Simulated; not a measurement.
# Sb2O8Co4, PBE +U: a self-consistent calculation at fixed positions

Program: an electronic-structure code (development build), plane waves with its own PAW datasets. The cell is a known structure type with other elements put in, at an estimated volume. It was generated, and needn't be a real material.

## Input

Lengths are in Å, energies in eV and positions fractional. Keys for the starting density, mixing and convergence are left out.

```yaml
crystal:
  lattice:
    - [0.0, 4.38242998, 4.38242998]
    - [4.38242998, 0.0, 4.38242998]
    - [4.38242998, 4.38242998, 0.0]
  atoms:
    - { symbol: Sb, position: [0.0, 0.0, 0.0] }
    - { symbol: Sb, position: [0.25, 0.25, 0.25] }
    - { symbol: O, position: [0.375, 0.375, 0.375] }
    - { symbol: O, position: [0.375, 0.875, 0.875] }
    - { symbol: O, position: [0.375, 0.375, 0.875] }
    - { symbol: O, position: [0.875, 0.375, 0.875] }
    - { symbol: O, position: [0.875, 0.375, 0.375] }
    - { symbol: O, position: [0.875, 0.875, 0.875] }
    - { symbol: O, position: [0.375, 0.875, 0.375] }
    - { symbol: O, position: [0.875, 0.875, 0.375] }
    - { symbol: Co, position: [0.625, 0.625, 0.625] }
    - { symbol: Co, position: [0.125, 0.625, 0.625] }
    - { symbol: Co, position: [0.625, 0.625, 0.125] }
    - { symbol: Co, position: [0.625, 0.125, 0.625] }
kpoints:
  mp_grid: { grid: [4, 4, 4], shift: [0.0, 0.0, 0.0] }
magnetization:
  spin_polarized: true
scf:
  occupations: { method: cold, width: 0.0804 }
hamiltonian:
  pseudopotentials: { kind: paw }
  xc: pbe
  hubbard:
    projectors: all-electron-ortho-atomic
    sites: [{ species: Co, l: d, u_eff: 2.71 }]
basis:
  ecutwfc: 420
```

## Result

- Free energy: -38000.7530 eV per cell, -2714.3395 eV per atom (its zero depends on the PAW datasets)
- Energy extrapolated to zero smearing: -38000.7533 eV per cell
- Valence electrons: 146
- k-points at the start of the run: 8
- Spin: collinear
- Total spin moment of the cell: about 10.5 μB

Electrons near each atom are the smooth valence density's integral over a sphere (radii in Å: Sb 1.40, O 0.95, Co 1.39). The spheres may overlap, only waves up to 11 Å⁻¹ are summed, and the values aren't ionic charges. The spin moments are the program's own, from other spheres that don't overlap.

| Atom | Electrons | Spin moment, μB |
|---|---|---|
| Sb 1 | 14.05 | -0.01 |
| Sb 2 | 14.05 | -0.01 |
| O 3 | 5.76 | 0.05 |
| O 4 | 5.76 | 0.05 |
| O 5 | 5.76 | 0.05 |
| O 6 | 5.76 | 0.05 |
| O 7 | 5.76 | 0.05 |
| O 8 | 5.76 | 0.05 |
| O 9 | 5.76 | 0.05 |
| O 10 | 5.76 | 0.05 |
| Co 11 | 16.19 | 2.42 |
| Co 12 | 16.19 | 2.42 |
| Co 13 | 16.19 | 2.42 |
| Co 14 | 16.19 | 2.42 |

Long-wave Fourier components of the smooth valence density, as its integral over the cell times exp(-iG·r), in electrons:

| h k l | d, Å | Re | Im |
|---|---|---|---|
| 0 0 1 | 5.060 | -9.31 | 9.31 |
| 0 1 0 | 5.060 | -9.31 | 9.31 |
| 1 0 0 | 5.060 | -9.31 | 9.31 |
| 1 1 1 | 5.060 | -9.31 | -9.31 |
| 0 1 -1 | 3.099 | 17.7 | 0.00 |
| 1 0 -1 | 3.099 | 17.7 | 0.00 |
| 1 1 2 | 3.099 | 17.7 | 0.00 |
| 1 -1 0 | 3.099 | 17.7 | 0.00 |
| 1 2 1 | 3.099 | 17.7 | 0.00 |
| 2 1 1 | 3.099 | 17.7 | 0.00 |
| 0 1 2 | 2.643 | 24.5 | 24.5 |
| 0 2 1 | 2.643 | 24.5 | 24.5 |
| 1 0 2 | 2.643 | 24.5 | 24.5 |
| 1 1 -1 | 2.643 | 24.5 | -24.5 |

This state isn't known to be the ground state.
